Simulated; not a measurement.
# B16Os12Sc4, r2SCAN: a self-consistent calculation at fixed positions

Program: an electronic-structure code (development build), plane waves with its own PAW datasets. The cell is a slab in vacuum. It was generated, and needn't be a real material.

## Input

Lengths are in Å, energies in eV and positions fractional. Keys for the starting density, mixing and convergence are left out.

```yaml
crystal:
  lattice:
    - [6.038893, 0.0, 0.0]
    - [0.703454, -2.829157, 0.0]
    - [0.0, 0.0, 29.696553]
  atoms:
    - { symbol: B, position: [0.750572, 0.70155, 0.189327] }
    - { symbol: B, position: [0.667091, 0.700723, 0.515756] }
    - { symbol: B, position: [0.266143, 0.337807, 0.019791] }
    - { symbol: B, position: [0.287972, 0.325114, 0.353331] }
    - { symbol: Os, position: [0.594135, 0.217109, 0.073903] }
    - { symbol: Os, position: [0.613048, 0.256505, 0.399562] }
    - { symbol: Os, position: [0.413199, 0.85308, 0.229262] }
    - { symbol: Os, position: [0.400846, 0.767662, 0.562743] }
    - { symbol: Os, position: [0.409591, 0.825458, 0.139958] }
    - { symbol: Os, position: [0.393826, 0.820617, 0.471506] }
    - { symbol: Os, position: [0.622686, 0.150185, 0.303418] }
    - { symbol: Os, position: [0.57854, 0.22853, 0.638617] }
    - { symbol: B, position: [0.293565, 0.415619, 0.18739] }
    - { symbol: B, position: [0.248718, 0.364586, 0.518015] }
    - { symbol: B, position: [0.737446, 0.676125, 0.017093] }
    - { symbol: B, position: [0.775272, 0.591043, 0.35106] }
    - { symbol: Sc, position: [0.012827, 0.487509, 0.27262] }
    - { symbol: Sc, position: [0.009795, 0.531547, 0.599744] }
    - { symbol: Sc, position: [0.007165, 0.461541, 0.101882] }
    - { symbol: Sc, position: [0.006547, 0.441223, 0.432626] }
    - { symbol: B, position: [0.70783, 0.122404, 0.23862] }
    - { symbol: B, position: [0.701027, 0.183143, 0.558652] }
    - { symbol: B, position: [0.314464, 0.875367, 0.072046] }
    - { symbol: B, position: [0.31604, 0.891222, 0.400261] }
    - { symbol: B, position: [0.285553, 0.852294, 0.306646] }
    - { symbol: B, position: [0.283785, 0.929248, 0.630951] }
    - { symbol: B, position: [0.696075, 0.181915, 0.149006] }
    - { symbol: B, position: [0.730581, 0.157724, 0.467938] }
    - { symbol: Os, position: [0.973316, 0.043508, 0.188251] }
    - { symbol: Os, position: [0.998327, 0.012066, 0.517508] }
    - { symbol: Os, position: [0.004058, 0.981904, 0.021886] }
    - { symbol: Os, position: [0.004082, 0.015237, 0.348504] }
kpoints:
  mp_grid: { grid: [3, 6, 1], shift: [0.5, 0.5, 0.0] }
magnetization:
  spin_polarized: false
scf:
  occupations: { method: fermi_dirac }
  lower_state_search: "off"
hamiltonian:
  pseudopotentials: { kind: paw }
  xc: r2scan
basis:
  ecutwfc: 500
```

## Result

- Free energy: -147838.7065 eV per cell, -4619.9596 eV per atom (its zero depends on the PAW datasets)
- Energy extrapolated to zero smearing: -147838.5683 eV per cell
- Valence electrons: 284
- k-points at the start of the run: 9
- Spin: not polarised

Electrons near each atom are the smooth valence density's integral over a sphere (radii in Å: B 1.15, Os 1.40, Sc 1.40). The spheres may overlap, only waves up to 11 Å⁻¹ are summed, and the values aren't ionic charges.

| Atom | Electrons |
|---|---|
| B 1 | 3.79 |
| B 2 | 3.29 |
| B 3 | 2.77 |
| B 4 | 3.14 |
| Os 5 | 15.18 |
| Os 6 | 15.31 |
| Os 7 | 15.47 |
| Os 8 | 15.49 |
| Os 9 | 15.52 |
| Os 10 | 15.42 |
| Os 11 | 15.36 |
| Os 12 | 14.65 |
| B 13 | 3.55 |
| B 14 | 3.69 |
| B 15 | 2.75 |
| B 16 | 3.79 |
| Sc 17 | 10.03 |
| Sc 18 | 9.77 |
| Sc 19 | 9.84 |
| Sc 20 | 9.97 |
| B 21 | 3.43 |
| B 22 | 3.10 |
| B 23 | 3.20 |
| B 24 | 3.13 |
| B 25 | 3.08 |
| B 26 | 2.86 |
| B 27 | 3.37 |
| B 28 | 3.10 |
| Os 29 | 15.81 |
| Os 30 | 15.60 |
| Os 31 | 15.28 |
| Os 32 | 15.92 |

Long-wave Fourier components of the smooth valence density, as its integral over the cell times exp(-iG·r), in electrons:

| h k l | d, Å | Re | Im |
|---|---|---|---|
| 0 0 1 | 29.697 | -54.9 | -106 |
| 0 0 2 | 14.848 | 30.9 | -47.0 |
| 0 0 3 | 9.899 | -4.12 | 0.23 |
| 0 0 4 | 7.424 | -8.39 | -25.9 |
| 0 0 5 | 5.939 | 10.8 | -10.9 |
| 1 0 0 | 5.861 | -4.81 | 1.18 |
| 1 0 1 | 5.750 | 13.8 | -1.67 |
| 1 0 -1 | 5.750 | 6.04 | 7.90 |
| 1 0 2 | 5.451 | -0.80 | 5.82 |
| 1 0 -2 | 5.451 | 18.5 | -21.1 |
| 1 0 3 | 5.043 | 14.5 | 22.4 |
| 1 0 -3 | 5.043 | -2.48 | 22.7 |
| 0 0 6 | 4.949 | 6.32 | -5.81 |
| 1 0 4 | 4.600 | 21.6 | -19.5 |

This state isn't known to be the ground state.
